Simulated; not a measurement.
# In8Ce2Rh, a composed functional: a self-consistent calculation at fixed positions

Program: an electronic-structure code (development build), plane waves with its own PAW datasets. The cell is a crystal's, with a point defect. It was generated, and needn't be a real material.

## Input

Lengths are in Å, energies in eV and positions fractional. Keys for the starting density, mixing and convergence are left out.

```yaml
crystal:
  lattice:
    - [4.670412, 0.001671, -0.005925]
    - [0.001671, 4.661101, -0.004422]
    - [-0.015549, -0.011604, 12.213942]
  atoms:
    - { symbol: In, position: [0.935601, 0.943874, 0.986397] }
    - { symbol: Ce, position: [0.999962, 0.01174, 0.298126] }
    - { symbol: Ce, position: [0.984923, 0.084401, 0.700818] }
    - { symbol: In, position: [0.452522, 0.036765, 0.496242] }
    - { symbol: In, position: [0.976185, 0.48203, 0.487529] }
    - { symbol: In, position: [0.507219, 0.988506, 0.113634] }
    - { symbol: In, position: [0.009676, 0.523156, 0.146597] }
    - { symbol: In, position: [0.498568, 0.060181, 0.900747] }
    - { symbol: In, position: [0.968785, 0.49121, 0.854834] }
    - { symbol: Rh, position: [0.501429, 0.502264, 0.305061] }
    - { symbol: In, position: [0.568176, 0.519663, 0.712001] }
kpoints:
  mp_grid: { grid: [4, 4, 2], shift: [0.5, 0.5, 0.5] }
magnetization:
  spin_polarized: false
scf:
  occupations: { method: fermi_dirac }
  lower_state_search: "off"
hamiltonian:
  pseudopotentials: { kind: paw }
  xc:
    exchange: { pbe: { weight: 1.0, kappa: 0.834, mu: 0.1019 } }
    correlation: pbe
basis:
  ecutwfc: 420
```

## Result

- Free energy: -63188.1453 eV per cell, -5744.3768 eV per atom (its zero depends on the PAW datasets)
- Energy extrapolated to zero smearing: -63187.8731 eV per cell
- Valence electrons: 145
- k-points at the start of the run: 16
- Spin: not polarised

Electrons near each atom are the smooth valence density's integral over a sphere (radii in Å: In 1.40, Ce 1.40, Rh 1.40). The spheres may overlap, only waves up to 11 Å⁻¹ are summed, and the values aren't ionic charges.

| Atom | Electrons |
|---|---|
| In 1 | 11.93 |
| Ce 2 | 9.35 |
| Ce 3 | 9.49 |
| In 4 | 11.40 |
| In 5 | 11.42 |
| In 6 | 11.64 |
| In 7 | 11.56 |
| In 8 | 11.79 |
| In 9 | 11.81 |
| Rh 10 | 15.91 |
| In 11 | 11.62 |

Long-wave Fourier components of the smooth valence density, as its integral over the cell times exp(-iG·r), in electrons:

| h k l | d, Å | Re | Im |
|---|---|---|---|
| 0 0 1 | 12.214 | 6.93 | -4.58 |
| 0 0 2 | 6.107 | -4.35 | 8.16 |
| 1 0 0 | 4.670 | 1.83 | 9.30 |
| 0 1 0 | 4.661 | -0.88 | -5.20 |
| 1 0 -1 | 4.366 | 13.9 | 0.26 |
| 1 0 1 | 4.359 | 0.99 | 9.94 |
| 0 1 -1 | 4.357 | 9.25 | 3.17 |
| 0 1 1 | 4.352 | 20.8 | 8.37 |
| 0 0 3 | 4.071 | -6.37 | 0.49 |
| 1 0 -2 | 3.714 | 6.69 | -0.31 |
| 0 1 -2 | 3.709 | 20.6 | 4.83 |
| 1 0 2 | 3.705 | 5.85 | -3.64 |
| 0 1 2 | 3.702 | 28.6 | -3.35 |
| 1 1 0 | 3.300 | -13.3 | -1.88 |

This state isn't known to be the ground state.
